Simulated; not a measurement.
# CuO, PBE +U: a self-consistent calculation at fixed positions

Program: an electronic-structure code (development build), plane waves with its own PAW datasets. The cell is a known structure type with other elements put in, at an estimated volume. It was generated, and needn't be a real material.

## Input

Lengths are in Å, energies in eV and positions fractional. Keys for the starting density, mixing and convergence are left out.

```yaml
crystal:
  lattice:
    - [0.0, 2.25256155, 2.25256155]
    - [2.25256155, 0.0, 2.25256155]
    - [2.25256155, 2.25256155, 0.0]
  atoms:
    - { symbol: Cu, position: [0.0, 0.0, 0.0], spin: 1.0 }
    - { symbol: O, position: [0.25, 0.25, 0.25] }
kpoints:
  mp_grid: { grid: [7, 7, 7], shift: [0.0, 0.0, 0.0] }
magnetization:
  spin_polarized: true
scf:
  occupations: { method: fermi_dirac, width: 0.0308 }
hamiltonian:
  pseudopotentials: { kind: paw }
  xc: pbe
  hubbard:
    projectors: all-electron-ortho-atomic
    sites: [{ species: Cu, l: d, u_eff: 5.03 }]
basis:
  ecutwfc: 420
```

## Result

- Free energy: -7189.7450 eV per cell, -3594.8725 eV per atom (its zero depends on the PAW datasets)
- Energy extrapolated to zero smearing: -7189.7429 eV per cell
- Valence electrons: 25
- k-points at the start of the run: 20
- Spin: collinear
- Total spin moment of the cell: about 0.7 μB

Electrons near each atom are the smooth valence density's integral over a sphere (radii in Å: Cu 1.40, O 0.95). The spheres may overlap, only waves up to 11 Å⁻¹ are summed, and the values aren't ionic charges. The spin moments are the program's own, from other spheres that don't overlap.

| Atom | Electrons | Spin moment, μB |
|---|---|---|
| Cu 1 | 19.15 | 0.36 |
| O 2 | 5.62 | 0.32 |

Eigenvalues of the Hubbard occupation matrices (spin up; spin down):

- Cu 1 3d: 0.98 0.98 0.98 1.00 1.00; 0.88 0.88 0.88 0.98 0.98

Long-wave Fourier components of the smooth valence density, as its integral over the cell times exp(-iG·r), in electrons:

| h k l | d, Å | Re | Im |
|---|---|---|---|
| 0 0 1 | 2.601 | 13.5 | -3.98 |
| 0 1 0 | 2.601 | 13.5 | -3.98 |
| 1 0 0 | 2.601 | 13.5 | -3.98 |
| 1 1 1 | 2.601 | 13.5 | 3.98 |
| 0 1 1 | 2.253 | 9.00 | 0.00 |
| 1 0 1 | 2.253 | 9.00 | 0.00 |
| 1 1 0 | 2.253 | 9.00 | 0.00 |
| 1 2 1 | 1.593 | 11.3 | 0.00 |
| 2 1 1 | 1.593 | 11.3 | 0.00 |
| 0 1 -1 | 1.593 | 11.3 | 0.00 |
| 1 0 -1 | 1.593 | 11.3 | 0.00 |
| 1 1 2 | 1.593 | 11.3 | 0.00 |
| 1 -1 0 | 1.593 | 11.3 | 0.00 |
| 0 1 2 | 1.358 | 7.59 | 1.39 |

This state isn't known to be the ground state.
